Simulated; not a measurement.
# Co3B2Ga2, a composed functional: a self-consistent calculation at fixed positions

Program: an electronic-structure code (development build), plane waves with its own PAW datasets. The cell is disordered. It was generated, and needn't be a real material.

## Input

Lengths are in Å, energies in eV and positions fractional. Keys for the starting density, mixing and convergence are left out.

```yaml
crystal:
  lattice:
    - [4.118454, 0.074254, 0.997955]
    - [0.141563, 4.404156, 0.629553]
    - [-0.336687, -0.611348, 4.182338]
  atoms:
    - { symbol: Co, position: [0.382585, 0.145259, 0.719855] }
    - { symbol: Co, position: [0.856254, 0.356478, 0.846669] }
    - { symbol: Co, position: [0.275427, 0.730216, 0.089212] }
    - { symbol: B, position: [0.711603, 0.163768, 0.295862] }
    - { symbol: B, position: [0.132705, 0.286539, 0.233619] }
    - { symbol: Ga, position: [0.599743, 0.632557, 0.479136] }
    - { symbol: Ga, position: [0.798882, 0.859462, 0.903383] }
kpoints:
  mp_grid: { grid: [4, 4, 4], shift: [0.5, 0.5, 0.5] }
magnetization:
  spin_polarized: false
scf:
  occupations: { method: gaussian, width: 0.0193 }
  lower_state_search: "off"
hamiltonian:
  pseudopotentials: { kind: paw }
  xc: { exchange: { pbe: 0.13, b88: 0.87 }, correlation: pbe }
basis:
  ecutwfc: 420
```

## Result

- Free energy: -23290.5718 eV per cell, -3327.2245 eV per atom (its zero depends on the PAW datasets)
- Energy extrapolated to zero smearing: -23290.5713 eV per cell
- Valence electrons: 83
- k-points at the start of the run: 32
- Spin: not polarised

Electrons near each atom are the smooth valence density's integral over a sphere (radii in Å: Co 1.39, B 1.15, Ga 1.40). The spheres may overlap, only waves up to 11 Å⁻¹ are summed, and the values aren't ionic charges.

| Atom | Electrons |
|---|---|
| Co 1 | 17.03 |
| Co 2 | 17.24 |
| Co 3 | 16.86 |
| B 4 | 2.82 |
| B 5 | 2.62 |
| Ga 6 | 12.48 |
| Ga 7 | 12.92 |

Long-wave Fourier components of the smooth valence density, as its integral over the cell times exp(-iG·r), in electrons:

| h k l | d, Å | Re | Im |
|---|---|---|---|
| 0 1 0 | 4.436 | -1.78 | 3.95 |
| 0 0 1 | 4.190 | 15.6 | 19.2 |
| 1 0 0 | 4.174 | -8.55 | 4.06 |
| 1 0 1 | 3.214 | 3.98 | -1.78 |
| 1 1 0 | 3.175 | -1.06 | -11.9 |
| 0 1 -1 | 3.074 | -15.9 | 0.42 |
| 0 1 1 | 3.018 | 22.4 | 11.9 |
| 1 -1 0 | 2.921 | -6.97 | -2.33 |
| 1 0 -1 | 2.753 | 23.6 | -2.04 |
| 1 1 1 | 2.667 | 10.9 | -11.5 |
| 1 -1 1 | 2.543 | -4.88 | 6.70 |
| 1 1 -1 | 2.413 | 6.13 | 23.2 |
| 1 -1 -1 | 2.272 | -27.5 | 4.47 |
| 0 2 0 | 2.218 | -18.2 | -2.97 |

This state isn't known to be the ground state.
